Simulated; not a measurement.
# NiO2H2, PBE0: a self-consistent calculation at fixed positions

Program: an electronic-structure code (development build), plane waves with its own PAW datasets. The cell is strained, with displaced atoms. It was generated, and needn't be a real material.

## Input

Lengths are in Å, energies in eV and positions fractional. Keys for the starting density, mixing and convergence are left out.

```yaml
crystal:
  lattice:
    - [3.15341, 0.08148, -0.051954]
    - [-1.506142, 2.744286, 0.061069]
    - [-0.076531, 0.059691, 4.846956]
  atoms:
    - { symbol: Ni, position: [0.991506, 0.9949, 0.995212], spin: 2.0 }
    - { symbol: O, position: [0.337085, 0.676574, 0.21924], spin: 0.0 }
    - { symbol: O, position: [0.684963, 0.359645, 0.795871], spin: 0.0 }
    - { symbol: H, position: [0.33649, 0.676461, 0.462827], spin: 0.0 }
    - { symbol: H, position: [0.687745, 0.32933, 0.547755], spin: 0.0 }
kpoints:
  mp_grid: { grid: [6, 6, 4], shift: [0, 0, 0] }
magnetization:
  spin_polarized: true
scf:
  occupations: { method: fermi_dirac }
hamiltonian:
  pseudopotentials: { kind: paw }
  xc: pbe0
basis:
  ecutwfc: 420
```

## Result

- Free energy: -7003.4944 eV per cell, -1400.6989 eV per atom (its zero depends on the PAW datasets)
- Energy extrapolated to zero smearing: -7003.4944 eV per cell
- Valence electrons: 32
- k-points at the start of the run: 76
- Spin: collinear
- Total spin moment of the cell: about 2.0 μB

Electrons near each atom are the smooth valence density's integral over a sphere (radii in Å: Ni 1.38, O 0.95, H 0.66). The spheres may overlap, only waves up to 11 Å⁻¹ are summed, and the values aren't ionic charges. The spin moments are the program's own, from other spheres that don't overlap.

| Atom | Electrons | Spin moment, μB |
|---|---|---|
| Ni 1 | 17.46 | 1.72 |
| O 2 | 5.70 | 0.07 |
| O 3 | 5.71 | 0.08 |
| H 4 | 0.66 | 0.00 |
| H 5 | 0.62 | 0.00 |

Long-wave Fourier components of the smooth valence density, as its integral over the cell times exp(-iG·r), in electrons:

| h k l | d, Å | Re | Im |
|---|---|---|---|
| 0 0 1 | 4.844 | 17.0 | 0.37 |
| 1 0 0 | 2.803 | 8.67 | 0.99 |
| 0 1 0 | 2.782 | 7.95 | 0.95 |
| 1 -1 0 | 2.682 | 8.15 | 0.12 |
| 1 0 -1 | 2.444 | 18.4 | 0.14 |
| 0 1 1 | 2.440 | 17.8 | -0.12 |
| 0 0 2 | 2.422 | 5.82 | 1.33 |
| 1 0 1 | 2.409 | 4.82 | 1.85 |
| 1 -1 -1 | 2.388 | 5.03 | -0.77 |
| 0 1 -1 | 2.385 | 5.06 | 0.48 |
| 1 -1 1 | 2.306 | 17.4 | 0.53 |
| 0 1 2 | 1.851 | 13.9 | 0.00 |
| 1 0 -2 | 1.848 | 13.7 | 0.04 |
| 1 -1 -2 | 1.835 | 9.98 | -0.35 |

This state isn't known to be the ground state.
